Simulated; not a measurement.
# TlNd3, PBE with spin-orbit coupling: a self-consistent calculation at fixed positions

Program: an electronic-structure code (development build), plane waves with its own PAW datasets. The cell matches entry 1538088 of the Crystallography Open Database, at 1.006 times its volume per atom.

## Input

Lengths are in Å, energies in eV and positions fractional. Keys for the starting density, mixing and convergence are left out.

```yaml
crystal:
  lattice:
    - [4.9444597, 0.0, 0.0]
    - [0.0, 4.9444597, 0.0]
    - [0.0, 0.0, 4.9444597]
  atoms:
    - { symbol: Tl, position: [0.0, 0.0, 0.0] }
    - { symbol: Nd, position: [0.0, 0.5, 0.5], spin: 3, spin_axis: [0.0, 0.0, 1.0] }
    - { symbol: Nd, position: [0.5, 0.0, 0.5], spin: 3, spin_axis: [0.0, 0.0, 1.0] }
    - { symbol: Nd, position: [0.5, 0.5, 0.0], spin: 3, spin_axis: [0.0, 0.0, 1.0] }
kpoints:
  mp_grid: { grid: [4, 4, 4], shift: [0.0, 0.0, 0.0] }
magnetization:
  noncollinear: true
  spin_orbit: true
scf:
  occupations: { method: gaussian, width: 0.1633 }
hamiltonian:
  pseudopotentials: { kind: paw_fr }
  xc: pbe
basis:
  ecutwfc: 420
```

## Result

- Free energy: -33495.3656 eV per cell, -8373.8414 eV per atom (its zero depends on the PAW datasets)
- Energy extrapolated to zero smearing: -33495.2858 eV per cell
- Valence electrons: 55
- k-points at the start of the run: 18
- Spin: spinor wavefunctions
- Total spin moment of the cell: about (0.0, 0.0, 11.4) μB

Electrons near each atom are the smooth valence density's integral over a sphere (radii in Å: Tl 1.40, Nd 1.40). The spheres may overlap, only waves up to 11 Å⁻¹ are summed, and the values aren't ionic charges. The spin moments are the program's own, under a smooth weight round each atom that overlaps its neighbours', so an atom can show some of a neighbour's spin and they needn't add up to the total.

| Atom | Electrons | Spin moment (x, y, z), μB |
|---|---|---|
| Tl 1 | 11.42 | 0.00, 0.00, -0.02 |
| Nd 2 | 11.62 | 0.00, 0.00, 3.14 |
| Nd 3 | 11.62 | 0.00, 0.00, 3.14 |
| Nd 4 | 11.63 | 0.00, 0.00, 3.17 |

Long-wave Fourier components of the smooth valence density, as its integral over the cell times exp(-iG·r), in electrons:

| h k l | d, Å | Re | Im |
|---|---|---|---|
| 0 0 1 | 4.944 | -0.07 | 0.00 |
| 0 1 0 | 4.944 | -0.08 | 0.00 |
| 1 0 0 | 4.944 | -0.08 | 0.00 |
| 0 1 1 | 3.496 | 0.34 | 0.00 |
| 0 1 -1 | 3.496 | 0.34 | 0.00 |
| 1 0 1 | 3.496 | 0.34 | 0.00 |
| 1 0 -1 | 3.496 | 0.34 | 0.00 |
| 1 1 0 | 3.496 | 0.36 | 0.00 |
| 1 -1 0 | 3.496 | 0.36 | 0.00 |
| 1 1 1 | 2.855 | 24.9 | 0.00 |
| 1 1 -1 | 2.855 | 24.9 | 0.00 |
| 1 -1 1 | 2.855 | 24.9 | 0.00 |
| 1 -1 -1 | 2.855 | 24.9 | 0.00 |
| 0 0 2 | 2.472 | 20.3 | 0.00 |

A later search on this cell and these settings reached a state 28 meV per atom lower, so the state above isn't the ground state. An open f shell has many self-consistent states, and a run often ends in a higher one.
